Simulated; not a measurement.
# Rb4Ga4H7Ti, PBE: a self-consistent calculation at fixed positions

Program: an electronic-structure code (development build), plane waves with its own PAW datasets. The cell is a crystal's, with a point defect. It was generated, and needn't be a real material.

## Input

Lengths are in Å, energies in eV and positions fractional. Keys for the starting density, mixing and convergence are left out.

```yaml
crystal:
  lattice:
    - [7.576452, 0.001888, 0.003344]
    - [0.001135, 4.555274, -0.000624]
    - [0.004283, -0.001329, 9.710403]
  atoms:
    - { symbol: Rb, position: [0.383464, 0.275527, 0.183477] }
    - { symbol: Rb, position: [0.116624, 0.729636, 0.675206] }
    - { symbol: Rb, position: [0.881701, 0.271899, 0.327598] }
    - { symbol: Rb, position: [0.646132, 0.751465, 0.828393] }
    - { symbol: Ga, position: [0.437027, 0.219791, 0.532979] }
    - { symbol: Ga, position: [0.073441, 0.713581, 0.017833] }
    - { symbol: Ga, position: [0.949823, 0.264483, 0.952844] }
    - { symbol: Ga, position: [0.517046, 0.745861, 0.469074] }
    - { symbol: H, position: [0.228338, 0.262503, 0.486539] }
    - { symbol: H, position: [0.271739, 0.74133, 0.98788] }
    - { symbol: H, position: [0.730736, 0.232038, 0.012625] }
    - { symbol: H, position: [0.783873, 0.776436, 0.526659] }
    - { symbol: Ti, position: [0.104705, 0.75581, 0.219303] }
    - { symbol: H, position: [0.382577, 0.278258, 0.709447] }
    - { symbol: H, position: [0.634721, 0.734177, 0.296339] }
    - { symbol: H, position: [0.890552, 0.267607, 0.786617] }
kpoints:
  mp_grid: { grid: [3, 4, 2], shift: [0.0, 0.0, 0.5] }
magnetization:
  spin_polarized: false
scf:
  occupations: { method: methfessel_paxton, width: 0.1656 }
  lower_state_search: "off"
hamiltonian:
  pseudopotentials: { kind: paw }
  xc: pbe
total_charge: -2
basis:
  ecutwfc: 420
```

## Result

- Free energy: -30793.9891 eV per cell, -1924.6243 eV per atom (its zero depends on the PAW datasets)
- Energy extrapolated to zero smearing: -30793.9859 eV per cell
- Valence electrons: 109
- k-points at the start of the run: 12
- Spin: not polarised

Electrons near each atom are the smooth valence density's integral over a sphere (radii in Å: Rb 1.40, Ga 1.40, H 0.66, Ti 1.40). The spheres may overlap, only waves up to 11 Å⁻¹ are summed, and the values aren't ionic charges.

| Atom | Electrons |
|---|---|
| Rb 1 | 7.55 |
| Rb 2 | 7.51 |
| Rb 3 | 7.56 |
| Rb 4 | 7.49 |
| Ga 5 | 12.38 |
| Ga 6 | 13.06 |
| Ga 7 | 12.26 |
| Ga 8 | 12.12 |
| H 9 | 0.66 |
| H 10 | 0.69 |
| H 11 | 0.65 |
| H 12 | 0.59 |
| Ti 13 | 11.31 |
| H 14 | 0.63 |
| H 15 | 0.61 |
| H 16 | 0.67 |

Long-wave Fourier components of the smooth valence density, as its integral over the cell times exp(-iG·r), in electrons:

| h k l | d, Å | Re | Im |
|---|---|---|---|
| 0 0 1 | 9.710 | 1.38 | -8.01 |
| 1 0 0 | 7.576 | 8.37 | -10.0 |
| 1 0 1 | 5.976 | 28.8 | -3.27 |
| 1 0 -1 | 5.971 | 42.7 | 5.16 |
| 0 0 2 | 4.855 | 17.6 | 0.70 |
| 0 1 0 | 4.555 | -4.14 | 8.82 |
| 0 1 -1 | 4.125 | -3.83 | 1.07 |
| 0 1 1 | 4.124 | -5.25 | 2.90 |
| 1 0 2 | 4.090 | -27.1 | 1.43 |
| 1 0 -2 | 4.086 | 12.7 | -1.05 |
| 1 1 0 | 3.905 | 2.04 | 6.29 |
| 1 -1 0 | 3.903 | -11.3 | -4.86 |
| 2 0 0 | 3.788 | 30.7 | -4.24 |
| 1 1 1 | 3.623 | 14.5 | -3.04 |

This state isn't known to be the ground state.
